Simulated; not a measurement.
# S2Lu2Sn2, a composed functional: a self-consistent calculation at fixed positions

Program: an electronic-structure code (development build), plane waves with its own PAW datasets. The cell is a known structure type with other elements put in, at an estimated volume. It was generated, and needn't be a real material.

## Input

Lengths are in Å, energies in eV and positions fractional. Keys for the starting density, mixing and convergence are left out.

```yaml
crystal:
  lattice:
    - [4.285333, 0.0, 0.0]
    - [-2.142667, 3.711213, 0.0]
    - [-2.142667, 1.237071, 8.8515]
  atoms:
    - { symbol: S, position: [0.3911, 0.6089, 0.1733] }
    - { symbol: S, position: [0.6089, 0.3911, 0.8267] }
    - { symbol: Lu, position: [0.5, 0.5, 0.5] }
    - { symbol: Sn, position: [0.1673, 0.8327, 0.5019] }
    - { symbol: Sn, position: [0.8327, 0.1673, 0.4981] }
    - { symbol: Lu, position: [0.0, 0.0, 0.0] }
kpoints:
  mp_grid: { grid: [5, 5, 2], shift: [0.0, 0.0, 0.0] }
magnetization:
  spin_polarized: false
scf:
  occupations: { method: fermi_dirac }
  lower_state_search: "off"
hamiltonian:
  pseudopotentials: { kind: paw }
  xc: { exchange: r2scan, correlation: pbe }
basis:
  ecutwfc: 500
```

## Result

- Free energy: -43368.1328 eV per cell, -7228.0221 eV per atom (its zero depends on the PAW datasets)
- Energy extrapolated to zero smearing: -43368.0741 eV per cell
- Valence electrons: 90
- k-points at the start of the run: 18
- Spin: not polarised

Electrons near each atom are the smooth valence density's integral over a sphere (radii in Å: S 1.32, Lu 1.40, Sn 1.40). The spheres may overlap, only waves up to 11 Å⁻¹ are summed, and the values aren't ionic charges.

| Atom | Electrons |
|---|---|
| S 1 | 5.32 |
| S 2 | 5.32 |
| Lu 3 | 24.11 |
| Sn 4 | 13.23 |
| Sn 5 | 13.23 |
| Lu 6 | 22.54 |

Long-wave Fourier components of the smooth valence density, as its integral over the cell times exp(-iG·r), in electrons:

| h k l | d, Å | Re | Im |
|---|---|---|---|
| 0 0 1 | 8.851 | -21.0 | 0.00 |
| 0 0 2 | 4.426 | 57.4 | 0.00 |
| 1 0 0 | 3.675 | 3.60 | 0.00 |
| 0 1 0 | 3.675 | 3.60 | 0.00 |
| 1 -1 -1 | 3.675 | 3.61 | 0.00 |
| 1 0 -1 | 3.574 | 29.5 | 0.00 |
| 1 -1 0 | 3.574 | 29.5 | 0.00 |
| 0 1 1 | 3.574 | 29.5 | 0.00 |
| 0 1 -1 | 3.239 | 21.8 | 0.00 |
| 1 0 1 | 3.239 | 21.8 | 0.00 |
| 1 -1 -2 | 3.239 | 21.8 | 0.00 |
| 1 0 -2 | 3.042 | 13.6 | 0.00 |
| 0 1 2 | 3.042 | 13.6 | 0.00 |
| 1 -1 1 | 3.042 | 13.6 | 0.00 |

This state isn't known to be the ground state.
